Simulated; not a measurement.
# S4IMo3Sb2, PBE: a self-consistent calculation at fixed positions

Program: an electronic-structure code (development build), plane waves with its own PAW datasets. The cell is a crystal's, with a point defect. It was generated, and needn't be a real material.

## Input

Lengths are in Å, energies in eV and positions fractional. Keys for the starting density, mixing and convergence are left out.

```yaml
crystal:
  lattice:
    - [6.985184, 0.107765, 0.005508]
    - [0.052686, 3.366945, 0.067725]
    - [-2.665513, 0.150659, 9.35048]
  atoms:
    - { symbol: S, position: [0.275983, 0.24148, 0.988435] }
    - { symbol: S, position: [0.716622, 0.738234, 0.01344] }
    - { symbol: I, position: [0.673039, 0.227999, 0.476713] }
    - { symbol: Mo, position: [0.358539, 0.771208, 0.519476] }
    - { symbol: Sb, position: [0.999736, 0.253563, 0.348868] }
    - { symbol: Sb, position: [0.998517, 0.754087, 0.665003] }
    - { symbol: S, position: [0.522608, 0.315536, 0.692068] }
    - { symbol: S, position: [0.490667, 0.716254, 0.309604] }
    - { symbol: Mo, position: [0.901826, 0.258261, 0.899696] }
    - { symbol: Mo, position: [0.102173, 0.726906, 0.111832] }
kpoints:
  mp_grid: { grid: [3, 5, 2], shift: [0.5, 0.5, 0.5] }
magnetization:
  spin_polarized: false
scf:
  occupations: { method: fermi_dirac }
  lower_state_search: "off"
hamiltonian:
  pseudopotentials: { kind: paw }
  xc: pbe
basis:
  ecutwfc: 420
```

## Result

- Free energy: -38955.1745 eV per cell, -3895.5175 eV per atom (its zero depends on the PAW datasets)
- Energy extrapolated to zero smearing: -38955.0724 eV per cell
- Valence electrons: 113
- k-points at the start of the run: 15
- Spin: not polarised

Electrons near each atom are the smooth valence density's integral over a sphere (radii in Å: S 1.32, I 1.40, Mo 1.40, Sb 1.40). The spheres may overlap, only waves up to 11 Å⁻¹ are summed, and the values aren't ionic charges.

| Atom | Electrons |
|---|---|
| S 1 | 5.24 |
| S 2 | 5.22 |
| I 3 | 15.30 |
| Mo 4 | 12.65 |
| Sb 5 | 13.07 |
| Sb 6 | 13.05 |
| S 7 | 5.45 |
| S 8 | 5.51 |
| Mo 9 | 12.50 |
| Mo 10 | 12.46 |

Long-wave Fourier components of the smooth valence density, as its integral over the cell times exp(-iG·r), in electrons:

| h k l | d, Å | Re | Im |
|---|---|---|---|
| 0 0 1 | 9.347 | -16.4 | -0.83 |
| 1 0 0 | 6.715 | 19.5 | 3.99 |
| 1 0 -1 | 6.339 | 23.0 | -4.04 |
| 1 0 1 | 4.858 | 10.1 | -3.26 |
| 0 0 2 | 4.673 | 20.8 | 1.60 |
| 1 0 -2 | 4.451 | 2.43 | 3.09 |
| 2 0 -1 | 3.478 | 5.18 | -0.58 |
| 1 0 2 | 3.421 | -23.9 | 3.61 |
| 0 1 0 | 3.364 | -0.97 | -2.28 |
| 2 0 0 | 3.357 | 17.0 | -1.26 |
| 0 1 1 | 3.207 | -5.81 | 2.75 |
| 1 0 -3 | 3.179 | 16.9 | 0.13 |
| 2 0 -2 | 3.170 | -11.3 | 0.67 |
| 0 1 -1 | 3.125 | -0.42 | 2.10 |

This state isn't known to be the ground state.
